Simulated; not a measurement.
# Sn2Cd6, PBE: a self-consistent calculation at fixed positions

Program: an electronic-structure code (development build), plane waves with its own PAW datasets. The cell is a known structure type with other elements put in, at an estimated volume. It was generated, and needn't be a real material.

## Input

Lengths are in Å, energies in eV and positions fractional. Keys for the starting density, mixing and convergence are left out.

```yaml
crystal:
  lattice:
    - [5.655116, 0.0, 0.0]
    - [0.0, 5.655116, 0.0]
    - [0.0, 0.0, 5.655116]
  atoms:
    - { symbol: Sn, position: [0.0, 0.0, 0.0] }
    - { symbol: Sn, position: [0.5, 0.5, 0.5] }
    - { symbol: Cd, position: [0.25, 0.0, 0.5] }
    - { symbol: Cd, position: [0.5, 0.75, 0.0] }
    - { symbol: Cd, position: [0.75, 0.0, 0.5] }
    - { symbol: Cd, position: [0.5, 0.25, 0.0] }
    - { symbol: Cd, position: [0.0, 0.5, 0.75] }
    - { symbol: Cd, position: [0.0, 0.5, 0.25] }
kpoints:
  mp_grid: { grid: [3, 3, 3], shift: [0.0, 0.0, 0.0] }
magnetization:
  spin_polarized: false
scf:
  occupations: { method: fermi_dirac, width: 0.0106 }
  lower_state_search: "off"
hamiltonian:
  pseudopotentials: { kind: paw }
  xc: pbe
basis:
  ecutwfc: 420
```

## Result

- Free energy: -61574.0201 eV per cell, -7696.7525 eV per atom (its zero depends on the PAW datasets)
- Energy extrapolated to zero smearing: -61574.0169 eV per cell
- Valence electrons: 148
- k-points at the start of the run: 4
- Spin: not polarised

Electrons near each atom are the smooth valence density's integral over a sphere (radii in Å: Sn 1.40, Cd 1.40). The spheres may overlap, only waves up to 11 Å⁻¹ are summed, and the values aren't ionic charges.

| Atom | Electrons |
|---|---|
| Sn 1 | 12.20 |
| Sn 2 | 12.20 |
| Cd 3 | 18.74 |
| Cd 4 | 18.74 |
| Cd 5 | 18.74 |
| Cd 6 | 18.74 |
| Cd 7 | 18.74 |
| Cd 8 | 18.74 |

Long-wave Fourier components of the smooth valence density, as its integral over the cell times exp(-iG·r), in electrons:

| h k l | d, Å | Re | Im |
|---|---|---|---|
| 0 1 1 | 3.999 | -11.4 | 0.00 |
| 0 1 -1 | 3.999 | -11.4 | 0.00 |
| 1 0 1 | 3.999 | -11.4 | 0.00 |
| 1 0 -1 | 3.999 | -11.4 | 0.00 |
| 1 1 0 | 3.999 | -11.4 | 0.00 |
| 1 -1 0 | 3.999 | -11.4 | 0.00 |
| 0 0 2 | 2.828 | 41.3 | 0.00 |
| 0 2 0 | 2.828 | 41.3 | 0.00 |
| 2 0 0 | 2.828 | 41.3 | 0.00 |
| 0 1 2 | 2.529 | 47.1 | 0.00 |
| 0 1 -2 | 2.529 | 47.1 | 0.00 |
| 0 2 1 | 2.529 | -47.1 | 0.00 |
| 0 2 -1 | 2.529 | -47.1 | 0.00 |
| 1 0 2 | 2.529 | -47.1 | 0.00 |

This state isn't known to be the ground state.
